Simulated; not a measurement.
# Sb2Rb2Ag2, PBE: a self-consistent calculation at fixed positions

Program: an electronic-structure code (development build), plane waves with its own PAW datasets. The cell is a known structure type with other elements put in, at an estimated volume. It was generated, and needn't be a real material.

## Input

Lengths are in Å, energies in eV and positions fractional. Keys for the starting density, mixing and convergence are left out.

```yaml
crystal:
  lattice:
    - [4.794901, 0.0, 0.0]
    - [0.0, 4.794901, 0.0]
    - [0.0, 0.0, 8.575283]
  atoms:
    - { symbol: Sb, position: [0.0, 0.5, 0.178] }
    - { symbol: Sb, position: [0.5, 0.0, 0.822] }
    - { symbol: Rb, position: [0.0, 0.5, 0.646] }
    - { symbol: Rb, position: [0.5, 0.0, 0.354] }
    - { symbol: Ag, position: [0.0, 0.0, 0.0] }
    - { symbol: Ag, position: [0.5, 0.5, 0.0] }
kpoints:
  mp_grid: { grid: [4, 4, 2], shift: [0.0, 0.0, 0.5] }
magnetization:
  spin_polarized: false
scf:
  occupations: { method: gaussian, width: 0.0327 }
  lower_state_search: "off"
hamiltonian:
  pseudopotentials: { kind: paw }
  xc: pbe
basis:
  ecutwfc: 420
```

## Result

- Free energy: -34686.0201 eV per cell, -5781.0034 eV per atom (its zero depends on the PAW datasets)
- Energy extrapolated to zero smearing: -34686.0178 eV per cell
- Valence electrons: 86
- k-points at the start of the run: 6
- Spin: not polarised

Electrons near each atom are the smooth valence density's integral over a sphere (radii in Å: Sb 1.40, Rb 1.40, Ag 1.40). The spheres may overlap, only waves up to 11 Å⁻¹ are summed, and the values aren't ionic charges.

| Atom | Electrons |
|---|---|
| Sb 1 | 13.09 |
| Sb 2 | 13.09 |
| Rb 3 | 7.47 |
| Rb 4 | 7.47 |
| Ag 5 | 18.02 |
| Ag 6 | 18.02 |

Long-wave Fourier components of the smooth valence density, as its integral over the cell times exp(-iG·r), in electrons:

| h k l | d, Å | Re | Im |
|---|---|---|---|
| 0 0 1 | 8.575 | 38.5 | 0.00 |
| 0 0 2 | 4.288 | 13.4 | 0.00 |
| 0 1 1 | 4.185 | 0.00 | 10.9 |
| 0 1 -1 | 4.185 | 0.00 | -10.9 |
| 1 0 1 | 4.185 | 0.00 | -10.9 |
| 1 0 -1 | 4.185 | 0.00 | 10.9 |
| 1 1 0 | 3.390 | -1.78 | 0.00 |
| 1 -1 0 | 3.390 | -1.78 | 0.00 |
| 0 1 2 | 3.196 | 0.00 | 23.2 |
| 0 1 -2 | 3.196 | 0.00 | -23.2 |
| 1 0 2 | 3.196 | 0.00 | -23.2 |
| 1 0 -2 | 3.196 | 0.00 | 23.2 |
| 1 1 1 | 3.153 | 23.5 | 0.00 |
| 1 1 -1 | 3.153 | 23.5 | 0.00 |

This state isn't known to be the ground state.
